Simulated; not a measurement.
# Na2As4Ga2K4, a composed functional: a self-consistent calculation at fixed positions

Program: an electronic-structure code (development build), plane waves with its own PAW datasets. The cell is a known structure type with other elements put in, then strained and with its atoms displaced. It was generated, and needn't be a real material.

## Input

Lengths are in Å, energies in eV and positions fractional. Keys for the starting density, mixing and convergence are left out.

```yaml
crystal:
  lattice:
    - [-0.078197, -0.001496, 6.610582]
    - [6.824214, -0.189486, -0.078059]
    - [3.237285, 7.695579, -3.346006]
  atoms:
    - { symbol: Na, position: [0.217128, 0.993476, 0.987639] }
    - { symbol: Na, position: [0.712961, 0.924269, 0.99511] }
    - { symbol: As, position: [0.598967, 0.596331, 0.200555] }
    - { symbol: As, position: [0.391001, 0.353831, 0.807391] }
    - { symbol: As, position: [0.925035, 0.832368, 0.823344] }
    - { symbol: As, position: [0.126333, 0.160928, 0.175429] }
    - { symbol: Ga, position: [0.744505, 0.429621, 0.018232] }
    - { symbol: Ga, position: [0.279613, 0.526496, 0.976497] }
    - { symbol: K, position: [0.880347, 0.378683, 0.6679] }
    - { symbol: K, position: [0.124325, 0.603418, 0.311028] }
    - { symbol: K, position: [0.666183, 0.042269, 0.375963] }
    - { symbol: K, position: [0.328448, 0.881019, 0.713185] }
kpoints:
  mp_grid: { grid: [3, 3, 3], shift: [0.5, 0.5, 0.0] }
magnetization:
  spin_polarized: false
scf:
  occupations: { method: fermi_dirac, width: 0.0177 }
  lower_state_search: "off"
hamiltonian:
  pseudopotentials: { kind: paw }
  xc: { exchange: rpw86, correlation: lda }
basis:
  ecutwfc: 420
```

## Result

- Free energy: -36721.5279 eV per cell, -3060.1273 eV per atom (its zero depends on the PAW datasets)
- Energy extrapolated to zero smearing: -36721.5279 eV per cell
- Valence electrons: 140
- k-points at the start of the run: 14
- Spin: not polarised

Electrons near each atom are the smooth valence density's integral over a sphere (radii in Å: Na 1.40, As 1.40, Ga 1.40, K 1.40). The spheres may overlap, only waves up to 11 Å⁻¹ are summed, and the values aren't ionic charges.

| Atom | Electrons |
|---|---|
| Na 1 | 8.58 |
| Na 2 | 8.42 |
| As 3 | 14.12 |
| As 4 | 14.12 |
| As 5 | 14.11 |
| As 6 | 13.99 |
| Ga 7 | 11.84 |
| Ga 8 | 12.00 |
| K 9 | 7.85 |
| K 10 | 7.84 |
| K 11 | 7.83 |
| K 12 | 7.89 |

Long-wave Fourier components of the smooth valence density, as its integral over the cell times exp(-iG·r), in electrons:

| h k l | d, Å | Re | Im |
|---|---|---|---|
| 0 0 1 | 7.781 | 48.5 | 2.82 |
| 0 1 0 | 6.373 | -10.9 | 0.74 |
| 0 1 1 | 6.120 | -10.3 | 4.69 |
| 1 0 -1 | 6.086 | -7.60 | -7.53 |
| 1 0 0 | 6.080 | 0.93 | -4.35 |
| 1 -1 -1 | 4.801 | 13.3 | -1.62 |
| 1 1 0 | 4.690 | 5.81 | -0.05 |
| 0 1 -1 | 4.242 | -4.81 | -2.81 |
| 1 -1 0 | 4.157 | 22.1 | -3.05 |
| 1 1 -1 | 4.088 | 30.7 | -4.37 |
| 1 0 -2 | 4.083 | -4.74 | 9.87 |
| 1 0 1 | 4.078 | 4.58 | -3.13 |
| 0 1 2 | 4.022 | -7.55 | 3.61 |
| 1 -1 -2 | 4.018 | -18.3 | 6.75 |

This state isn't known to be the ground state.
